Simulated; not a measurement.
# Tb4Ni4Ga4, PBE: a self-consistent calculation at fixed positions

Program: an electronic-structure code (development build), plane waves with its own PAW datasets. The cell is disordered. It was generated, and needn't be a real material.

## Input

Lengths are in Å, energies in eV and positions fractional. Keys for the starting density, mixing and convergence are left out.

```yaml
crystal:
  lattice:
    - [5.095937, -0.177994, 1.113918]
    - [0.19931, 6.916837, 0.091344]
    - [0.745564, -0.283627, 6.91182]
  atoms:
    - { symbol: Tb, position: [0.191092, 0.707626, 0.071] }
    - { symbol: Tb, position: [0.67016, 0.357758, 0.295792] }
    - { symbol: Tb, position: [0.116946, 0.429902, 0.665705] }
    - { symbol: Tb, position: [0.635586, 0.707751, 0.620209] }
    - { symbol: Ni, position: [0.060166, 0.115912, 0.932698] }
    - { symbol: Ni, position: [0.803183, 0.969081, 0.30156] }
    - { symbol: Ni, position: [0.725828, 0.619588, 0.985168] }
    - { symbol: Ni, position: [0.909118, 0.064512, 0.603741] }
    - { symbol: Ga, position: [0.334055, 0.887428, 0.389126] }
    - { symbol: Ga, position: [0.518119, 0.363775, 0.849546] }
    - { symbol: Ga, position: [0.222481, 0.157547, 0.218662] }
    - { symbol: Ga, position: [0.520478, 0.023599, 0.899218] }
kpoints:
  mp_grid: { grid: [4, 3, 3], shift: [0.0, 0.0, 0.5] }
magnetization:
  spin_polarized: false
scf:
  occupations: { method: fermi_dirac }
  lower_state_search: "off"
hamiltonian:
  pseudopotentials: { kind: paw }
  xc: pbe
basis:
  ecutwfc: 420
```

## Result

- Free energy: -78246.4831 eV per cell, -6520.5403 eV per atom (its zero depends on the PAW datasets)
- Energy extrapolated to zero smearing: -78244.8700 eV per cell
- Valence electrons: 200
- k-points at the start of the run: 19
- Spin: not polarised

Electrons near each atom are the smooth valence density's integral over a sphere (radii in Å: Tb 1.40, Ni 1.38, Ga 1.40). The spheres may overlap, only waves up to 11 Å⁻¹ are summed, and the values aren't ionic charges.

| Atom | Electrons |
|---|---|
| Tb 1 | 17.01 |
| Tb 2 | 16.92 |
| Tb 3 | 16.96 |
| Tb 4 | 17.04 |
| Ni 5 | 17.48 |
| Ni 6 | 17.65 |
| Ni 7 | 17.61 |
| Ni 8 | 17.57 |
| Ga 9 | 12.12 |
| Ga 10 | 12.22 |
| Ga 11 | 12.32 |
| Ga 12 | 12.30 |

Long-wave Fourier components of the smooth valence density, as its integral over the cell times exp(-iG·r), in electrons:

| h k l | d, Å | Re | Im |
|---|---|---|---|
| 0 1 0 | 6.918 | 17.4 | -3.88 |
| 0 0 1 | 6.594 | 12.9 | 2.84 |
| 1 0 0 | 4.948 | 4.92 | 16.4 |
| 0 1 -1 | 4.834 | -13.1 | 17.6 |
| 1 0 1 | 4.749 | -4.24 | -11.1 |
| 0 1 1 | 4.715 | -5.36 | -15.7 |
| 1 1 0 | 4.034 | 11.3 | -17.9 |
| 1 -1 0 | 4.015 | 25.8 | 10.0 |
| 1 -1 1 | 3.939 | -20.9 | -15.3 |
| 1 1 1 | 3.891 | 1.49 | -23.4 |
| 1 0 -1 | 3.464 | -2.15 | -14.1 |
| 0 2 0 | 3.459 | 14.9 | -16.8 |
| 0 0 2 | 3.297 | 0.46 | 5.90 |
| 1 0 2 | 3.264 | -3.18 | -31.9 |

This state isn't known to be the ground state.
